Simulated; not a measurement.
# In4S4, LDA: a self-consistent calculation at fixed positions

Program: an electronic-structure code (development build), plane waves with its own PAW datasets. The cell is a known structure type with other elements put in, at an estimated volume, with no exact symmetry. It was generated, and needn't be a real material.

## Input

Lengths are in Å, energies in eV and positions fractional. Keys for the starting density, mixing and convergence are left out.

```yaml
crystal:
  lattice:
    - [4.47794762, 0.00295149, -0.05225285]
    - [0.00707086, 10.60527418, -0.46676899]
    - [-0.04634789, -0.17281197, 3.97008423]
  atoms:
    - { symbol: In, position: [0.126682, 0.125506, 0.26574] }
    - { symbol: In, position: [0.878233, 0.887567, 0.757097] }
    - { symbol: In, position: [0.638586, 0.376223, 0.749608] }
    - { symbol: In, position: [0.373973, 0.625588, 0.260471] }
    - { symbol: S, position: [0.500815, 0.857562, 0.25695] }
    - { symbol: S, position: [0.500653, 0.141378, 0.76796] }
    - { symbol: S, position: [0.990054, 0.654864, 0.747878] }
    - { symbol: S, position: [0.001084, 0.350084, 0.240674] }
kpoints:
  mp_grid: { grid: [4, 2, 5], shift: [0.5, 0.5, 0.0] }
magnetization:
  spin_polarized: false
scf:
  occupations: { method: gaussian, width: 0.0318 }
  lower_state_search: "off"
hamiltonian:
  pseudopotentials: { kind: paw }
  xc: lda
basis:
  ecutwfc: 420
```

## Result

- Free energy: -25309.0784 eV per cell, -3163.6348 eV per atom (its zero depends on the PAW datasets)
- Energy extrapolated to zero smearing: -25309.0784 eV per cell
- Valence electrons: 76
- k-points at the start of the run: 20
- Spin: not polarised

Electrons near each atom are the smooth valence density's integral over a sphere (radii in Å: In 1.40, S 1.32). The spheres may overlap, only waves up to 11 Å⁻¹ are summed, and the values aren't ionic charges.

| Atom | Electrons |
|---|---|
| In 1 | 11.44 |
| In 2 | 11.40 |
| In 3 | 11.40 |
| In 4 | 11.37 |
| S 5 | 5.25 |
| S 6 | 5.25 |
| S 7 | 5.24 |
| S 8 | 5.29 |

Long-wave Fourier components of the smooth valence density, as its integral over the cell times exp(-iG·r), in electrons:

| h k l | d, Å | Re | Im |
|---|---|---|---|
| 0 1 0 | 10.575 | 1.19 | -0.50 |
| 0 2 0 | 5.287 | -3.31 | -0.05 |
| 1 0 0 | 4.477 | 0.70 | 0.57 |
| 1 -1 0 | 4.123 | 8.89 | 0.36 |
| 1 1 0 | 4.122 | 10.0 | -0.94 |
| 0 0 1 | 3.958 | -0.64 | 0.04 |
| 0 1 -1 | 3.818 | -0.02 | -0.71 |
| 0 1 1 | 3.605 | 0.37 | 0.35 |
| 0 3 0 | 3.525 | 1.91 | 0.74 |
| 1 -2 0 | 3.417 | 23.8 | 0.35 |
| 1 2 0 | 3.416 | -23.7 | 1.65 |
| 0 2 -1 | 3.310 | 20.7 | 0.03 |
| 0 2 1 | 3.043 | -19.9 | 2.64 |
| 1 0 -1 | 3.000 | 21.8 | 0.49 |

This state isn't known to be the ground state.
